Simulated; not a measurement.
# Al8Os4, a composed functional: a self-consistent calculation at fixed positions

Program: an electronic-structure code (development build), plane waves with its own PAW datasets. The cell is a known structure type with other elements put in, at an estimated volume. It was generated, and needn't be a real material.

## Input

Lengths are in Å, energies in eV and positions fractional. Keys for the starting density, mixing and convergence are left out.

```yaml
crystal:
  lattice:
    - [5.13568953, 0.0, 0.0]
    - [0.0, 5.13568953, 0.0]
    - [0.0, 0.0, 5.13568953]
  atoms:
    - { symbol: Al, position: [0.38, 0.38, 0.38] }
    - { symbol: Al, position: [0.12, 0.62, 0.88] }
    - { symbol: Al, position: [0.88, 0.12, 0.62] }
    - { symbol: Al, position: [0.62, 0.88, 0.12] }
    - { symbol: Al, position: [0.62, 0.62, 0.62] }
    - { symbol: Al, position: [0.88, 0.38, 0.12] }
    - { symbol: Al, position: [0.12, 0.88, 0.38] }
    - { symbol: Al, position: [0.38, 0.12, 0.88] }
    - { symbol: Os, position: [0.0, 0.0, 0.0] }
    - { symbol: Os, position: [0.5, 0.0, 0.5] }
    - { symbol: Os, position: [0.5, 0.5, 0.0] }
    - { symbol: Os, position: [0.0, 0.5, 0.5] }
kpoints:
  mp_grid: { grid: [4, 4, 4], shift: [0.0, 0.0, 0.0] }
magnetization:
  spin_polarized: false
scf:
  occupations: { method: fermi_dirac }
  lower_state_search: "off"
hamiltonian:
  pseudopotentials: { kind: paw }
  xc: { exchange: { slater: 0.89, b88: 0.11 }, correlation: pbe }
basis:
  ecutwfc: 420
```

## Result

- Free energy: -48301.6195 eV per cell, -4025.1350 eV per atom (its zero depends on the PAW datasets)
- Energy extrapolated to zero smearing: -48301.5736 eV per cell
- Valence electrons: 88
- k-points at the start of the run: 11
- Spin: not polarised

Electrons near each atom are the smooth valence density's integral over a sphere (radii in Å: Al 1.40, Os 1.40). The spheres may overlap, only waves up to 11 Å⁻¹ are summed, and the values aren't ionic charges.

| Atom | Electrons |
|---|---|
| Al 1 | 4.07 |
| Al 2 | 4.07 |
| Al 3 | 4.07 |
| Al 4 | 4.07 |
| Al 5 | 4.07 |
| Al 6 | 4.07 |
| Al 7 | 4.07 |
| Al 8 | 4.07 |
| Os 9 | 16.27 |
| Os 10 | 16.27 |
| Os 11 | 16.27 |
| Os 12 | 16.27 |

Long-wave Fourier components of the smooth valence density, as its integral over the cell times exp(-iG·r), in electrons:

| h k l | d, Å | Re | Im |
|---|---|---|---|
| 1 1 1 | 2.965 | 35.1 | 0.00 |
| 1 1 -1 | 2.965 | 35.1 | 0.00 |
| 1 -1 1 | 2.965 | 35.1 | 0.00 |
| 1 -1 -1 | 2.965 | 35.1 | 0.00 |
| 0 0 2 | 2.568 | 30.9 | 0.00 |
| 0 2 0 | 2.568 | 30.9 | 0.00 |
| 2 0 0 | 2.568 | 30.9 | 0.00 |
| 0 2 1 | 2.297 | 0.16 | 0.00 |
| 0 2 -1 | 2.297 | -0.16 | 0.00 |
| 1 0 2 | 2.297 | 0.16 | 0.00 |
| 1 0 -2 | 2.297 | -0.16 | 0.00 |
| 2 1 0 | 2.297 | 0.16 | 0.00 |
| 2 -1 0 | 2.297 | -0.16 | 0.00 |
| 1 1 2 | 2.097 | 0.33 | 0.00 |

This state isn't known to be the ground state.
